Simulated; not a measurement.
# Sb4As2S4, a composed functional: a self-consistent calculation at fixed positions

Program: an electronic-structure code (development build), plane waves with its own PAW datasets. The cell is a known structure type with other elements put in, at an estimated volume, with no exact symmetry. It was generated, and needn't be a real material.

## Input

Lengths are in Å, energies in eV and positions fractional. Keys for the starting density, mixing and convergence are left out.

```yaml
crystal:
  lattice:
    - [-0.05058725, 3.9982727, 0.09446329]
    - [5.4931646, -2.06781776, 0.02253646]
    - [-0.21989981, 1.73019543, -10.89927664]
  atoms:
    - { symbol: Sb, position: [0.836874, 0.740842, 0.813154] }
    - { symbol: Sb, position: [0.078959, 0.25018, 0.168729] }
    - { symbol: Sb, position: [0.819583, 0.213106, 0.575764] }
    - { symbol: Sb, position: [0.233168, 0.691764, 0.382979] }
    - { symbol: As, position: [0.295519, 0.747953, 0.986956] }
    - { symbol: As, position: [0.544314, 0.221742, 0.022797] }
    - { symbol: S, position: [0.218189, 0.203895, 0.792571] }
    - { symbol: S, position: [0.886058, 0.844728, 0.257978] }
    - { symbol: S, position: [0.600926, 0.801477, 0.610183] }
    - { symbol: S, position: [0.454088, 0.305488, 0.413924] }
kpoints:
  mp_grid: { grid: [5, 4, 2], shift: [0.0, 0.0, 0.0] }
magnetization:
  spin_polarized: false
scf:
  occupations: { method: fermi_dirac }
  lower_state_search: "off"
hamiltonian:
  pseudopotentials: { kind: paw }
  xc: { exchange: { rpw86: 0.81, slater: 0.19 }, correlation: pbesol }
basis:
  ecutwfc: 420
```

## Result

- Free energy: -39341.4339 eV per cell, -3934.1434 eV per atom (its zero depends on the PAW datasets)
- Energy extrapolated to zero smearing: -39341.4035 eV per cell
- Valence electrons: 114
- k-points at the start of the run: 22
- Spin: not polarised

Electrons near each atom are the smooth valence density's integral over a sphere (radii in Å: Sb 1.40, As 1.40, S 1.32). The spheres may overlap, only waves up to 11 Å⁻¹ are summed, and the values aren't ionic charges.

| Atom | Electrons |
|---|---|
| Sb 1 | 13.00 |
| Sb 2 | 13.22 |
| Sb 3 | 13.03 |
| Sb 4 | 12.91 |
| As 5 | 13.90 |
| As 6 | 14.10 |
| S 7 | 5.17 |
| S 8 | 5.38 |
| S 9 | 5.40 |
| S 10 | 5.26 |

Long-wave Fourier components of the smooth valence density, as its integral over the cell times exp(-iG·r), in electrons:

| h k l | d, Å | Re | Im |
|---|---|---|---|
| 0 0 1 | 10.934 | 10.0 | -2.63 |
| 0 0 2 | 5.467 | 12.9 | 1.31 |
| 0 1 0 | 5.464 | 3.62 | -0.95 |
| 0 1 -1 | 4.951 | 11.4 | -3.47 |
| 0 1 1 | 4.828 | -5.51 | 3.72 |
| 0 1 -2 | 3.927 | 31.7 | 1.06 |
| 0 1 2 | 3.805 | -31.4 | -15.2 |
| 1 -1 0 | 3.750 | -10.4 | 4.66 |
| 1 -1 1 | 3.706 | 8.72 | -6.50 |
| 1 0 0 | 3.701 | 2.91 | -4.80 |
| 0 0 3 | 3.644 | 5.88 | -2.85 |
| 1 0 1 | 3.633 | -25.1 | -11.4 |
| 1 -1 -1 | 3.408 | -3.80 | -17.2 |
| 1 0 -1 | 3.391 | 10.4 | -6.50 |

This state isn't known to be the ground state.
